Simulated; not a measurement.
# CaMgCO6, r2SCAN: a self-consistent calculation at fixed positions

Program: an electronic-structure code (development build), plane waves with its own PAW datasets. The cell is a crystal's, with a point defect. It was generated, and needn't be a real material.

## Input

Lengths are in Å, energies in eV and positions fractional. Keys for the starting density, mixing and convergence are left out.

```yaml
crystal:
  lattice:
    - [4.826031, 0.048156, -0.023584]
    - [-2.371311, 4.23835, 0.011358]
    - [-0.054024, -2.842172, 5.304517]
  atoms:
    - { symbol: Ca, position: [0.021572, 0.00128, 0.997758] }
    - { symbol: Mg, position: [0.517025, 0.994761, 0.497175] }
    - { symbol: C, position: [0.749191, 0.509413, 0.275292] }
    - { symbol: O, position: [0.520894, 0.481895, 0.730732] }
    - { symbol: O, position: [0.255547, 0.76054, 0.73262] }
    - { symbol: O, position: [0.98856, 0.296294, 0.748181] }
    - { symbol: O, position: [0.503107, 0.536763, 0.269823] }
    - { symbol: O, position: [0.745324, 0.244132, 0.251994] }
    - { symbol: O, position: [0.066493, 0.767856, 0.273877] }
kpoints:
  mp_grid: { grid: [5, 5, 4], shift: [0.5, 0.0, 0.5] }
magnetization:
  spin_polarized: false
scf:
  occupations: { method: fermi_dirac, width: 0.0787 }
  lower_state_search: "off"
hamiltonian:
  pseudopotentials: { kind: paw }
  xc: r2scan
basis:
  ecutwfc: 500
```

## Result

- Free energy: -7406.6303 eV per cell, -822.9589 eV per atom (its zero depends on the PAW datasets)
- Energy extrapolated to zero smearing: -7406.5771 eV per cell
- Valence electrons: 60
- k-points at the start of the run: 50
- Spin: not polarised

Electrons near each atom are the smooth valence density's integral over a sphere (radii in Å: Ca 1.40, Mg 1.40, C 1.06, O 0.95). The spheres may overlap, only waves up to 11 Å⁻¹ are summed, and the values aren't ionic charges.

| Atom | Electrons |
|---|---|
| Ca 1 | 8.52 |
| Mg 2 | 9.31 |
| C 3 | 5.80 |
| O 4 | 5.33 |
| O 5 | 5.34 |
| O 6 | 5.31 |
| O 7 | 6.04 |
| O 8 | 6.07 |
| O 9 | 5.80 |

Long-wave Fourier components of the smooth valence density, as its integral over the cell times exp(-iG·r), in electrons:

| h k l | d, Å | Re | Im |
|---|---|---|---|
| 0 0 1 | 5.304 | -4.07 | -3.29 |
| 0 1 -1 | 4.117 | -1.11 | -2.14 |
| 1 0 0 | 4.084 | -1.77 | 1.55 |
| 1 -1 0 | 4.037 | -4.40 | -2.83 |
| 0 1 0 | 3.757 | 1.70 | 1.14 |
| 1 0 -1 | 3.752 | 5.28 | -2.04 |
| 1 -1 1 | 3.676 | 4.51 | -0.92 |
| 0 1 -2 | 2.908 | 23.6 | -0.13 |
| 1 -1 -1 | 2.889 | 19.6 | -0.66 |
| 1 0 1 | 2.887 | 20.6 | -0.58 |
| 0 0 2 | 2.652 | -13.3 | 1.43 |
| 1 0 -2 | 2.555 | -0.36 | -2.00 |
| 0 1 1 | 2.550 | 0.54 | -0.93 |
| 1 -1 2 | 2.518 | 2.09 | 2.57 |

This state isn't known to be the ground state.
